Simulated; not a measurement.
# GaCo2Mn, HSE06: a self-consistent calculation at fixed positions

Program: an electronic-structure code (development build), plane waves with its own PAW datasets. The cell is a known structure type with other elements put in, at an estimated volume. It was generated, and needn't be a real material.

## Input

Lengths are in Å, energies in eV and positions fractional. Keys for the starting density, mixing and convergence are left out.

```yaml
crystal:
  lattice:
    - [0.0, 2.875727, 2.875727]
    - [2.875727, 0.0, 2.875727]
    - [2.875727, 2.875727, 0.0]
  atoms:
    - { symbol: Ga, position: [0.5, 0.5, 0.5] }
    - { symbol: Co, position: [0.25, 0.25, 0.25], spin: 3.0 }
    - { symbol: Co, position: [0.75, 0.75, 0.75], spin: -3.0 }
    - { symbol: Mn, position: [0.0, 0.0, 0.0], spin: 4.5 }
kpoints:
  mp_grid: { grid: [5, 5, 5], shift: [0, 0, 0] }
magnetization:
  spin_polarized: true
scf:
  occupations: { method: cold, width: 0.2647 }
hamiltonian:
  pseudopotentials: { kind: paw }
  xc: hse06
basis:
  ecutwfc: 420
```

## Result

- Free energy: -17930.5011 eV per cell, -4482.6253 eV per atom (its zero depends on the PAW datasets)
- Energy extrapolated to zero smearing: -17930.5027 eV per cell
- Valence electrons: 62
- k-points at the start of the run: 10
- Spin: collinear
- Total spin moment of the cell: about 3.9 μB

Electrons near each atom are the smooth valence density's integral over a sphere (radii in Å: Ga 1.40, Co 1.39, Mn 1.40). The spheres may overlap, only waves up to 11 Å⁻¹ are summed, and the values aren't ionic charges. The spin moments are the program's own, from other spheres that don't overlap.

| Atom | Electrons | Spin moment, μB |
|---|---|---|
| Ga 1 | 12.52 | -0.04 |
| Co 2 | 16.85 | 1.73 |
| Co 3 | 16.84 | -1.65 |
| Mn 4 | 14.57 | 3.82 |

Long-wave Fourier components of the smooth valence density, as its integral over the cell times exp(-iG·r), in electrons:

| h k l | d, Å | Re | Im |
|---|---|---|---|
| 0 0 1 | 3.321 | 1.39 | -0.02 |
| 0 1 0 | 3.321 | 1.39 | -0.02 |
| 1 0 0 | 3.321 | 1.39 | -0.02 |
| 1 1 1 | 3.321 | 1.39 | 0.02 |
| 0 1 1 | 2.876 | -5.65 | 0.00 |
| 1 0 1 | 2.876 | -5.65 | 0.00 |
| 1 1 0 | 2.876 | -5.65 | 0.00 |
| 0 1 -1 | 2.033 | 34.0 | 0.00 |
| 1 0 -1 | 2.033 | 34.0 | 0.00 |
| 1 1 2 | 2.033 | 34.0 | 0.00 |
| 1 2 1 | 2.033 | 34.0 | 0.00 |
| 1 -1 0 | 2.033 | 34.0 | 0.00 |
| 2 1 1 | 2.033 | 34.0 | 0.00 |
| 0 1 2 | 1.734 | 0.24 | 0.03 |

This state isn't known to be the ground state.
